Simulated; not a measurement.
# Y3Ga3Mg3, a composed functional: a self-consistent calculation at fixed positions

Program: an electronic-structure code (development build), plane waves with its own PAW datasets. The cell is a slab in vacuum. It was generated, and needn't be a real material.

## Input

Lengths are in Å, energies in eV and positions fractional. Keys for the starting density, mixing and convergence are left out.

```yaml
crystal:
  lattice:
    - [7.207748, 0.0, 0.0]
    - [3.554191, 6.222425, 0.0]
    - [0.0, 0.0, 14.455738]
  atoms:
    - { symbol: "Y", position: [0.622277, 0.383861, 0.065353] }
    - { symbol: "Y", position: [0.425157, 0.003671, 0.067065] }
    - { symbol: "Y", position: [0.996397, 0.562602, 0.088633] }
    - { symbol: Ga, position: [0.377781, 0.303588, 0.204915] }
    - { symbol: Ga, position: [0.662119, 0.671169, 0.225813] }
    - { symbol: Ga, position: [0.010451, 0.987649, 0.065826] }
    - { symbol: Mg, position: [0.288669, 0.788328, 0.22471] }
    - { symbol: Mg, position: [0.799294, 0.962228, 0.20352] }
    - { symbol: Mg, position: [0.948033, 0.269111, 0.254002] }
kpoints:
  mp_grid: { grid: [3, 3, 1], shift: [0.5, 0.0, 0.0] }
magnetization:
  spin_polarized: false
scf:
  occupations: { method: fermi_dirac, width: 0.0216 }
  lower_state_search: "off"
hamiltonian:
  pseudopotentials: { kind: paw }
  xc:
    exchange: { pbe: { weight: 1.0, kappa: 0.671, mu: 0.2428 } }
    correlation: pbe
basis:
  ecutwfc: 420
```

## Result

- Free energy: -28725.9723 eV per cell, -3191.7747 eV per atom (its zero depends on the PAW datasets)
- Energy extrapolated to zero smearing: -28725.9603 eV per cell
- Valence electrons: 102
- k-points at the start of the run: 5
- Spin: not polarised

Electrons near each atom are the smooth valence density's integral over a sphere (radii in Å: Y 1.40, Ga 1.40, Mg 1.40). The spheres may overlap, only waves up to 11 Å⁻¹ are summed, and the values aren't ionic charges.

| Atom | Electrons |
|---|---|
| Y 1 | 8.82 |
| Y 2 | 8.82 |
| Y 3 | 8.84 |
| Ga 4 | 11.93 |
| Ga 5 | 12.09 |
| Ga 6 | 12.00 |
| Mg 7 | 8.96 |
| Mg 8 | 9.07 |
| Mg 9 | 8.85 |

Long-wave Fourier components of the smooth valence density, as its integral over the cell times exp(-iG·r), in electrons:

| h k l | d, Å | Re | Im |
|---|---|---|---|
| 0 0 1 | 14.456 | 49.5 | -72.9 |
| 0 0 2 | 7.228 | -22.5 | -49.1 |
| 1 0 0 | 6.259 | 0.82 | 6.20 |
| 0 1 0 | 6.222 | 6.12 | -0.51 |
| 1 1 0 | 6.215 | 3.95 | -4.27 |
| 1 0 1 | 5.744 | 7.53 | 3.39 |
| 1 0 -1 | 5.744 | -2.64 | -0.11 |
| 0 1 1 | 5.715 | 7.92 | -2.59 |
| 0 1 -1 | 5.715 | 5.82 | 0.26 |
| 1 1 1 | 5.710 | -0.09 | 2.25 |
| 1 1 -1 | 5.710 | 7.87 | 2.87 |
| 0 0 3 | 4.819 | -15.8 | 5.10 |
| 1 0 2 | 4.731 | 8.13 | -3.42 |
| 1 0 -2 | 4.731 | 5.29 | -3.08 |

This state isn't known to be the ground state.
